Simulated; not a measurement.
# Sn2K4Cl12, a composed functional: a self-consistent calculation at fixed positions

Program: an electronic-structure code (development build), plane waves with its own PAW datasets. The cell is disordered. It was generated, and needn't be a real material.

## Input

Lengths are in Å, energies in eV and positions fractional. Keys for the starting density, mixing and convergence are left out.

```yaml
crystal:
  lattice:
    - [9.214232, 0.59704, 0.896195]
    - [-1.601663, 8.238077, 0.373403]
    - [0.543129, -0.205169, 7.34073]
  atoms:
    - { symbol: Sn, position: [0.719776, 0.258648, 0.721428] }
    - { symbol: Sn, position: [0.017813, 0.243509, 0.425783] }
    - { symbol: K, position: [0.758358, 0.032708, 0.156089] }
    - { symbol: K, position: [0.324636, 0.051048, 0.182742] }
    - { symbol: K, position: [0.246853, 0.347719, 0.7791] }
    - { symbol: K, position: [0.825694, 0.858429, 0.636455] }
    - { symbol: Cl, position: [0.30548, 0.465719, 0.219473] }
    - { symbol: Cl, position: [0.527133, 0.70076, 0.091507] }
    - { symbol: Cl, position: [0.308383, 0.974153, 0.634983] }
    - { symbol: Cl, position: [0.989082, 0.7247, 0.146254] }
    - { symbol: Cl, position: [0.468374, 0.700857, 0.747866] }
    - { symbol: Cl, position: [0.857649, 0.427943, 0.118016] }
    - { symbol: Cl, position: [0.633273, 0.410364, 0.40266] }
    - { symbol: Cl, position: [0.94341, 0.527328, 0.771589] }
    - { symbol: Cl, position: [0.07931, 0.968743, 0.902581] }
    - { symbol: Cl, position: [0.369232, 0.720554, 0.428314] }
    - { symbol: Cl, position: [0.569666, 0.390125, 0.059501] }
    - { symbol: Cl, position: [0.087203, 0.597343, 0.429866] }
kpoints:
  mp_grid: { grid: [2, 2, 3], shift: [0.0, 0.5, 0.0] }
magnetization:
  spin_polarized: false
scf:
  occupations: { method: fermi_dirac }
  lower_state_search: "off"
hamiltonian:
  pseudopotentials: { kind: paw }
  xc: { exchange: r2scan, correlation: pbe }
basis:
  ecutwfc: 500
```

## Result

- Free energy: -31257.7854 eV per cell, -1736.5436 eV per atom (its zero depends on the PAW datasets)
- Energy extrapolated to zero smearing: -31257.6150 eV per cell
- Valence electrons: 148
- k-points at the start of the run: 6
- Spin: not polarised

Electrons near each atom are the smooth valence density's integral over a sphere (radii in Å: Sn 1.40, K 1.40, Cl 1.28). The spheres may overlap, only waves up to 11 Å⁻¹ are summed, and the values aren't ionic charges.

| Atom | Electrons |
|---|---|
| Sn 1 | 11.86 |
| Sn 2 | 11.89 |
| K 3 | 7.80 |
| K 4 | 7.79 |
| K 5 | 7.79 |
| K 6 | 7.79 |
| Cl 7 | 6.12 |
| Cl 8 | 6.10 |
| Cl 9 | 6.14 |
| Cl 10 | 6.09 |
| Cl 11 | 6.07 |
| Cl 12 | 6.11 |
| Cl 13 | 6.11 |
| Cl 14 | 6.12 |
| Cl 15 | 6.14 |
| Cl 16 | 6.06 |
| Cl 17 | 6.15 |
| Cl 18 | 6.10 |

Long-wave Fourier components of the smooth valence density, as its integral over the cell times exp(-iG·r), in electrons:

| h k l | d, Å | Re | Im |
|---|---|---|---|
| 1 0 0 | 9.075 | 6.82 | 2.72 |
| 0 1 0 | 8.335 | -12.0 | -9.39 |
| 0 0 1 | 7.257 | -3.22 | -2.67 |
| 1 -1 0 | 6.558 | -7.61 | 3.40 |
| 1 0 1 | 6.203 | -14.2 | 6.30 |
| 1 1 0 | 5.791 | 12.9 | -9.18 |
| 0 1 1 | 5.539 | 2.82 | 7.60 |
| 0 1 -1 | 5.410 | -0.81 | -1.05 |
| 1 0 -1 | 5.250 | -2.43 | 4.34 |
| 1 -1 1 | 5.138 | 11.6 | -13.3 |
| 1 1 1 | 4.830 | 0.89 | 7.00 |
| 1 -1 -1 | 4.633 | 5.70 | -11.1 |
| 2 0 0 | 4.537 | -2.83 | 8.22 |
| 1 1 -1 | 4.274 | 0.06 | 5.34 |

This state isn't known to be the ground state.
